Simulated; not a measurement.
# Sm2Sn6, r2SCAN: a self-consistent calculation at fixed positions

Program: an electronic-structure code (development build), plane waves with its own PAW datasets. The cell matches entry 1541118 of the Crystallography Open Database, at 0.990 times its volume per atom.

## Input

Lengths are in Å, energies in eV and positions fractional. Keys for the starting density, mixing and convergence are left out.

```yaml
crystal:
  lattice:
    - [4.66055601, 4.66055601, 0.0]
    - [0.0, 4.66055601, 4.66055601]
    - [4.66055601, 0.0, 4.66055601]
  atoms:
    - { symbol: Sm, position: [0.0, 0.0, 0.0], spin: 5.0 }
    - { symbol: Sm, position: [0.5, 0.5, 0.5], spin: -5.0 }
    - { symbol: Sn, position: [0.0, 0.5, 0.0] }
    - { symbol: Sn, position: [0.5, 0.0, 0.5] }
    - { symbol: Sn, position: [0.0, 0.0, 0.5] }
    - { symbol: Sn, position: [0.5, 0.5, 0.0] }
    - { symbol: Sn, position: [0.0, 0.5, 0.5] }
    - { symbol: Sn, position: [0.5, 0.0, 0.0] }
kpoints:
  mp_grid: { grid: [4, 4, 4], shift: [0.0, 0.0, 0.0] }
magnetization:
  spin_polarized: true
scf:
  occupations: { method: fermi_dirac, width: 0.0168 }
hamiltonian:
  pseudopotentials: { kind: paw }
  xc: r2scan
basis:
  ecutwfc: 500
```

## Result

- Free energy: -52752.1093 eV per cell, -6594.0137 eV per atom (its zero depends on the PAW datasets)
- Energy extrapolated to zero smearing: -52752.1076 eV per cell
- Valence electrons: 116
- k-points at the start of the run: 36 (the crystal's symmetry wasn't imposed)
- Spin: collinear
- Total spin moment of the cell: about 0.0 μB

Electrons near each atom are the smooth valence density's integral over a sphere (radii in Å: Sm 1.40, Sn 1.40). The spheres may overlap, only waves up to 11 Å⁻¹ are summed, and the values aren't ionic charges. The spin moments are the program's own, from other spheres that don't overlap.

| Atom | Electrons | Spin moment, μB |
|---|---|---|
| Sm 1 | 13.82 | 5.68 |
| Sm 2 | 13.82 | -5.68 |
| Sn 3 | 12.25 | 0.00 |
| Sn 4 | 12.25 | 0.00 |
| Sn 5 | 12.25 | 0.00 |
| Sn 6 | 12.25 | 0.00 |
| Sn 7 | 12.25 | 0.00 |
| Sn 8 | 12.25 | 0.00 |

Long-wave Fourier components of the smooth valence density, as its integral over the cell times exp(-iG·r), in electrons:

| h k l | d, Å | Re | Im |
|---|---|---|---|
| 0 1 1 | 4.661 | 2.27 | 0.00 |
| 1 0 1 | 4.661 | 2.27 | 0.00 |
| 1 1 0 | 4.661 | 2.28 | 0.00 |
| 0 1 -1 | 3.296 | 1.27 | 0.00 |
| 1 0 -1 | 3.296 | 1.27 | 0.00 |
| 1 1 2 | 3.296 | 1.27 | 0.00 |
| 1 2 1 | 3.296 | 1.27 | 0.00 |
| 1 -1 0 | 3.296 | 1.27 | 0.00 |
| 2 1 1 | 3.296 | 1.27 | 0.00 |
| 0 0 2 | 2.691 | 59.7 | 0.00 |
| 0 2 0 | 2.691 | 59.7 | 0.00 |
| 2 0 0 | 2.691 | 59.7 | 0.00 |
| 2 2 2 | 2.691 | 59.7 | 0.00 |
| 0 2 2 | 2.330 | 50.8 | 0.00 |

This state isn't known to be the ground state. An open f shell has many self-consistent states, and a run often ends in a higher one.
